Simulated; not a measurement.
# B4W4Co4, PBE: a self-consistent calculation at fixed positions

Program: an electronic-structure code (development build), plane waves with its own PAW datasets. The cell is strained, with displaced atoms. It was generated, and needn't be a real material.

## Input

Lengths are in Å, energies in eV and positions fractional. Keys for the starting density, mixing and convergence are left out.

```yaml
crystal:
  lattice:
    - [6.008167, 0.031396, 0.026515]
    - [0.017504, 3.266789, -0.016001]
    - [0.030702, -0.033231, 6.832168]
  atoms:
    - { symbol: B, position: [0.768013, 0.252063, 0.626618] }
    - { symbol: B, position: [0.736097, 0.749495, 0.12355] }
    - { symbol: B, position: [0.263014, 0.237354, 0.880013] }
    - { symbol: B, position: [0.228941, 0.757378, 0.380514] }
    - { symbol: W, position: [0.020408, 0.257333, 0.183367] }
    - { symbol: W, position: [0.475454, 0.757024, 0.679344] }
    - { symbol: W, position: [0.514802, 0.234196, 0.320379] }
    - { symbol: W, position: [0.979696, 0.749475, 0.822951] }
    - { symbol: Co, position: [0.132314, 0.250064, 0.557703] }
    - { symbol: Co, position: [0.351607, 0.747994, 0.067896] }
    - { symbol: Co, position: [0.644905, 0.252273, 0.940934] }
    - { symbol: Co, position: [0.85542, 0.758049, 0.43453] }
kpoints:
  mp_grid: { grid: [3, 6, 3], shift: [0.5, 0.0, 0.5] }
magnetization:
  spin_polarized: false
scf:
  occupations: { method: fermi_dirac }
  lower_state_search: "off"
hamiltonian:
  pseudopotentials: { kind: paw }
  xc: pbe
basis:
  ecutwfc: 420
```

## Result

- Free energy: -62671.7070 eV per cell, -5222.6422 eV per atom (its zero depends on the PAW datasets)
- Energy extrapolated to zero smearing: -62671.6182 eV per cell
- Valence electrons: 136
- k-points at the start of the run: 28
- Spin: not polarised

Electrons near each atom are the smooth valence density's integral over a sphere (radii in Å: B 1.15, W 1.40, Co 1.39). The spheres may overlap, only waves up to 11 Å⁻¹ are summed, and the values aren't ionic charges.

| Atom | Electrons |
|---|---|
| B 1 | 2.96 |
| B 2 | 2.99 |
| B 3 | 2.97 |
| B 4 | 3.02 |
| W 5 | 12.52 |
| W 6 | 12.43 |
| W 7 | 12.47 |
| W 8 | 12.47 |
| Co 9 | 17.38 |
| Co 10 | 17.34 |
| Co 11 | 17.30 |
| Co 12 | 17.36 |

Long-wave Fourier components of the smooth valence density, as the integral over the cell of the density times exp(-iG·r), in electrons:

| h k l | d, Å | Re | Im |
|---|---|---|---|
| 0 0 1 | 6.832 | -0.22 | -1.71 |
| 1 0 0 | 6.008 | 1.43 | -0.14 |
| 1 0 1 | 4.532 | -17.9 | 0.10 |
| 1 0 -1 | 4.492 | -16.5 | -0.20 |
| 0 0 2 | 3.416 | 16.9 | 0.30 |
| 0 1 0 | 3.267 | 1.25 | 0.03 |
| 2 0 0 | 3.004 | 11.8 | 0.32 |
| 1 0 2 | 2.981 | -24.2 | 1.49 |
| 0 1 -1 | 2.958 | 1.53 | 0.47 |
| 1 0 -2 | 2.958 | 26.0 | -0.24 |
| 0 1 1 | 2.936 | -4.30 | -0.16 |
| 1 1 0 | 2.883 | -0.02 | -0.13 |
| 1 -1 0 | 2.857 | -1.50 | 0.82 |
| 2 0 1 | 2.759 | 9.05 | 0.71 |

This state isn't known to be the ground state. Spin polarisation was switched off, and a magnetic state may lie much lower.
